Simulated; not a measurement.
# Ge2Ru2As, r2SCAN +U with spin-orbit coupling: a self-consistent calculation at fixed positions

Program: an electronic-structure code (development build), plane waves with its own PAW datasets. The cell is a known structure type with other elements put in, at an estimated volume. It was generated, and needn't be a real material.

## Input

Lengths are in Å, energies in eV and positions fractional. Keys for the starting density, mixing and convergence are left out.

```yaml
crystal:
  lattice:
    - [0.0, 4.157167, 0.0]
    - [4.157167, 0.0, 0.0]
    - [2.078583, 2.078583, -4.847894]
  atoms:
    - { symbol: Ge, position: [0.38, 0.38, 0.24] }
    - { symbol: Ge, position: [0.62, 0.62, 0.76] }
    - { symbol: Ru, position: [0.75, 0.25, 0.5] }
    - { symbol: Ru, position: [0.25, 0.75, 0.5] }
    - { symbol: As, position: [0.0, 0.0, 0.0] }
kpoints:
  mp_grid: { grid: [5, 5, 4], shift: [0.0, 0.0, 0.5] }
magnetization:
  noncollinear: true
  spin_orbit: true
scf:
  occupations: { method: methfessel_paxton, width: 0.087 }
hamiltonian:
  pseudopotentials: { kind: paw_fr }
  xc: r2scan
  hubbard:
    projectors: all-electron-ortho-atomic
    sites: [{ species: Ru, l: d, u: 6.97, j: 0.53 }]
basis:
  ecutwfc: 500
```

## Result

- Free energy: -25217.4722 eV per cell, -5043.4944 eV per atom (its zero depends on the PAW datasets)
- Energy extrapolated to zero smearing: -25217.4727 eV per cell
- Valence electrons: 75
- k-points at the start of the run: 50 (the crystal's symmetry wasn't imposed)
- Spin: spinor wavefunctions, with every site's spin moment under 0.01 μB

Electrons near each atom are the smooth valence density's integral over a sphere (radii in Å: Ge 1.40, Ru 1.40, As 1.40). The spheres may overlap, only waves up to 11 Å⁻¹ are summed, and the values aren't ionic charges.

| Atom | Electrons |
|---|---|
| Ge 1 | 13.47 |
| Ge 2 | 13.47 |
| Ru 3 | 15.51 |
| Ru 4 | 15.51 |
| As 5 | 13.63 |

Eigenvalues of the Hubbard occupation matrices (spin and orbital together):

- Ru 3 4d: 0.57 0.57 0.75 0.75 0.79 0.79 0.86 0.86 0.87 0.87
- Ru 4 4d: 0.57 0.57 0.75 0.75 0.79 0.79 0.86 0.86 0.87 0.87

Long-wave Fourier components of the smooth valence density, as its integral over the cell times exp(-iG·r), in electrons:

| h k l | d, Å | Re | Im |
|---|---|---|---|
| 0 0 1 | 4.848 | -12.3 | 0.00 |
| 0 1 0 | 3.821 | -4.48 | 0.00 |
| 1 0 0 | 3.821 | -4.48 | 0.00 |
| 0 1 1 | 3.821 | -4.48 | 0.00 |
| 1 0 1 | 3.821 | -4.48 | 0.00 |
| 1 -1 0 | 2.940 | 9.69 | 0.00 |
| 1 1 1 | 2.940 | 9.72 | 0.00 |
| 0 1 -1 | 2.552 | 20.0 | 0.00 |
| 1 0 -1 | 2.552 | 20.0 | 0.00 |
| 0 1 2 | 2.552 | 20.0 | 0.00 |
| 1 0 2 | 2.552 | 20.0 | 0.00 |
| 1 1 0 | 2.514 | 26.0 | 0.00 |
| 1 -1 1 | 2.514 | 26.0 | 0.00 |
| 1 -1 -1 | 2.514 | 26.0 | 0.00 |

A later search on this cell and these settings reached a state 397 meV per atom lower, so the state above isn't the ground state.
